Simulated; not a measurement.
# Sr2O6Cu2, r2SCAN: a self-consistent calculation at fixed positions

Program: an electronic-structure code (development build), plane waves with its own PAW datasets. The cell is a known structure type with other elements put in, at an estimated volume. It was generated, and needn't be a real material.

## Input

Lengths are in Å, energies in eV and positions fractional. Keys for the starting density, mixing and convergence are left out.

```yaml
crystal:
  lattice:
    - [0.0, 5.46626702, 0.0]
    - [5.46626702, 0.0, 0.0]
    - [2.73313351, 2.73313351, -3.86635998]
  atoms:
    - { symbol: Sr, position: [0.75, 0.25, 0.5] }
    - { symbol: Sr, position: [0.25, 0.75, 0.5] }
    - { symbol: O, position: [0.25, 0.25, 0.5] }
    - { symbol: O, position: [0.75, 0.75, 0.5] }
    - { symbol: Cu, position: [0.0, 0.0, 0.0] }
    - { symbol: Cu, position: [0.5, 0.5, 0.0] }
    - { symbol: O, position: [0.7451, 0.2451, 0.0] }
    - { symbol: O, position: [0.2451, 0.2549, 0.0] }
    - { symbol: O, position: [0.2549, 0.7549, 0.0] }
    - { symbol: O, position: [0.7549, 0.7451, 0.0] }
kpoints:
  mp_grid: { grid: [4, 4, 5], shift: [0.0, 0.0, 0.5] }
magnetization:
  spin_polarized: false
scf:
  occupations: { method: fermi_dirac }
  lower_state_search: "off"
hamiltonian:
  pseudopotentials: { kind: paw }
  xc: r2scan
basis:
  ecutwfc: 500
```

## Result

- Free energy: -23783.9139 eV per cell, -2378.3914 eV per atom (its zero depends on the PAW datasets)
- Energy extrapolated to zero smearing: -23783.7996 eV per cell
- Valence electrons: 94
- k-points at the start of the run: 27
- Spin: not polarised

Electrons near each atom are the smooth valence density's integral over a sphere (radii in Å: Sr 1.40, O 0.95, Cu 1.40). The spheres may overlap, only waves up to 11 Å⁻¹ are summed, and the values aren't ionic charges.

| Atom | Electrons |
|---|---|
| Sr 1 | 7.97 |
| Sr 2 | 7.97 |
| O 3 | 5.62 |
| O 4 | 5.62 |
| Cu 5 | 19.58 |
| Cu 6 | 19.58 |
| O 7 | 5.62 |
| O 8 | 5.62 |
| O 9 | 5.62 |
| O 10 | 5.62 |

Long-wave Fourier components of the smooth valence density, as its integral over the cell times exp(-iG·r), in electrons:

| h k l | d, Å | Re | Im |
|---|---|---|---|
| 0 0 1 | 3.866 | 29.6 | 0.00 |
| 1 1 1 | 3.865 | 29.5 | 0.00 |
| 1 -1 0 | 3.865 | 29.5 | 0.00 |
| 1 1 0 | 2.733 | 27.2 | 0.00 |
| 1 1 2 | 2.733 | 27.2 | 0.00 |
| 1 -1 1 | 2.733 | 27.2 | 0.00 |
| 1 -1 -1 | 2.733 | 27.2 | 0.00 |
| 0 2 1 | 2.733 | 27.2 | 0.00 |
| 2 0 1 | 2.733 | 27.2 | 0.00 |
| 1 2 1 | 2.331 | 0.90 | 0.00 |
| 1 2 2 | 2.331 | 0.90 | 0.00 |
| 1 -2 0 | 2.331 | -0.90 | 0.00 |
| 1 -2 -1 | 2.331 | -0.90 | 0.00 |
| 2 1 1 | 2.331 | -0.90 | 0.00 |

This state isn't known to be the ground state.
